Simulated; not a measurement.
# Cl6Sc2Cs2, r2SCAN: a self-consistent calculation at fixed positions

Program: an electronic-structure code (development build), plane waves with its own PAW datasets. The cell is a slab in vacuum. It was generated, and needn't be a real material.

## Input

Lengths are in Å, energies in eV and positions fractional. Keys for the starting density, mixing and convergence are left out.

```yaml
crystal:
  lattice:
    - [7.316274, 0.0, 0.0]
    - [-3.696952, 6.072726, 0.0]
    - [0.0, 0.0, 17.286215]
  atoms:
    - { symbol: Cl, position: [0.12846, 0.812767, 0.137912] }
    - { symbol: Cl, position: [0.323704, 0.215443, 0.310729] }
    - { symbol: Cl, position: [0.169506, 0.341946, 0.133712] }
    - { symbol: Cl, position: [0.794385, 0.161391, 0.305936] }
    - { symbol: Cl, position: [0.679998, 0.830986, 0.118986] }
    - { symbol: Cl, position: [0.780021, 0.67795, 0.295373] }
    - { symbol: Sc, position: [0.033489, 0.032307, 0.056799] }
    - { symbol: Sc, position: [0.946138, 0.987064, 0.217229] }
    - { symbol: Cs, position: [0.348655, 0.702659, 0.312509] }
    - { symbol: Cs, position: [0.637923, 0.324433, 0.120156] }
kpoints:
  mp_grid: { grid: [3, 3, 1], shift: [0.5, 0.0, 0.0] }
magnetization:
  spin_polarized: false
scf:
  occupations: { method: fermi_dirac, width: 0.0452 }
  lower_state_search: "off"
hamiltonian:
  pseudopotentials: { kind: paw }
  xc: r2scan
basis:
  ecutwfc: 500
```

## Result

- Free energy: -22172.5307 eV per cell, -2217.2531 eV per atom (its zero depends on the PAW datasets)
- Energy extrapolated to zero smearing: -22172.5208 eV per cell
- Valence electrons: 82
- k-points at the start of the run: 5
- Spin: not polarised

Electrons near each atom are the smooth valence density's integral over a sphere (radii in Å: Cl 1.28, Sc 1.40, Cs 1.40). The spheres may overlap, only waves up to 11 Å⁻¹ are summed, and the values aren't ionic charges.

| Atom | Electrons |
|---|---|
| Cl 1 | 6.28 |
| Cl 2 | 6.19 |
| Cl 3 | 6.32 |
| Cl 4 | 6.22 |
| Cl 5 | 6.33 |
| Cl 6 | 6.28 |
| Sc 7 | 9.77 |
| Sc 8 | 9.69 |
| Cs 9 | 6.69 |
| Cs 10 | 6.68 |

Long-wave Fourier components of the smooth valence density, as the integral over the cell of the density times exp(-iG·r), in electrons:

| h k l | d, Å | Re | Im |
|---|---|---|---|
| 0 0 1 | 17.286 | 22.2 | -62.7 |
| 0 0 2 | 8.643 | -23.3 | -19.6 |
| 1 -1 0 | 6.285 | 21.3 | 3.13 |
| 1 0 0 | 6.249 | 14.3 | 2.84 |
| 0 1 0 | 6.073 | 17.2 | -0.72 |
| 1 -1 1 | 5.907 | 14.3 | -15.6 |
| 1 -1 -1 | 5.907 | 8.04 | 12.8 |
| 1 0 1 | 5.877 | 14.8 | -8.54 |
| 1 0 -1 | 5.877 | 7.92 | 9.15 |
| 0 0 3 | 5.762 | 2.47 | -4.69 |
| 0 1 1 | 5.729 | 10.0 | -12.6 |
| 0 1 -1 | 5.729 | 8.66 | 9.66 |
| 1 -1 2 | 5.083 | -4.28 | -12.6 |
| 1 -1 -2 | 5.083 | -0.61 | 7.01 |

This state isn't known to be the ground state.
